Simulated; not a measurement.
# In2ZnTe4, PBE: a self-consistent calculation at fixed positions

Program: an electronic-structure code (development build), plane waves with its own PAW datasets. The cell is strained, with displaced atoms. It was generated, and needn't be a real material.

## Input

Lengths are in Å, energies in eV and positions fractional. Keys for the starting density, mixing and convergence are left out.

```yaml
crystal:
  lattice:
    - [-0.060204, 6.06084, 0.049049]
    - [6.179895, -0.060204, -0.026758]
    - [3.086595, 2.951285, -6.048343]
  atoms:
    - { symbol: In, position: [0.503067, 0.49241, 0.98632] }
    - { symbol: In, position: [0.752172, 0.254089, 0.467623] }
    - { symbol: Zn, position: [0.95237, 0.013342, 0.012892] }
    - { symbol: Te, position: [0.37982, 0.423226, 0.721807] }
    - { symbol: Te, position: [0.633647, 0.151819, 0.252566] }
    - { symbol: Te, position: [0.842732, 0.860085, 0.755337] }
    - { symbol: Te, position: [0.133949, 0.629115, 0.240223] }
kpoints:
  mp_grid: { grid: [4, 4, 3], shift: [0.0, 0.5, 0.5] }
magnetization:
  spin_polarized: false
scf:
  occupations: { method: cold, width: 0.0114 }
  lower_state_search: "off"
hamiltonian:
  pseudopotentials: { kind: paw }
  xc: pbe
basis:
  ecutwfc: 420
```

## Result

- Free energy: -42433.6721 eV per cell, -6061.9532 eV per atom (its zero depends on the PAW datasets)
- Energy extrapolated to zero smearing: -42433.6721 eV per cell
- Valence electrons: 102
- k-points at the start of the run: 24
- Spin: not polarised

Electrons near each atom are the smooth valence density's integral over a sphere (radii in Å: In 1.40, Zn 1.40, Te 1.40). The spheres may overlap, only waves up to 11 Å⁻¹ are summed, and the values aren't ionic charges.

| Atom | Electrons |
|---|---|
| In 1 | 11.83 |
| In 2 | 11.86 |
| Zn 3 | 11.11 |
| Te 4 | 14.20 |
| Te 5 | 14.52 |
| Te 6 | 14.29 |
| Te 7 | 14.20 |

Long-wave Fourier components of the smooth valence density, as its integral over the cell times exp(-iG·r), in electrons:

| h k l | d, Å | Re | Im |
|---|---|---|---|
| 0 0 1 | 6.059 | 9.54 | -2.29 |
| 0 1 1 | 5.524 | -5.80 | 7.87 |
| 0 1 0 | 5.486 | -5.25 | -9.07 |
| 1 0 0 | 5.455 | -2.83 | 15.8 |
| 1 0 1 | 5.385 | 2.15 | -9.80 |
| 1 -1 0 | 4.369 | 8.55 | 6.48 |
| 1 1 1 | 4.285 | 9.87 | -3.48 |
| 1 -1 -1 | 3.574 | 28.2 | -41.8 |
| 1 -1 1 | 3.515 | 18.8 | 46.3 |
| 1 1 0 | 3.507 | 29.5 | 43.1 |
| 1 1 2 | 3.489 | 25.7 | -36.7 |
| 0 1 2 | 3.394 | 5.74 | -9.32 |
| 1 0 -1 | 3.386 | 1.97 | -1.16 |
| 0 1 -1 | 3.368 | 8.02 | 11.2 |

This state isn't known to be the ground state.
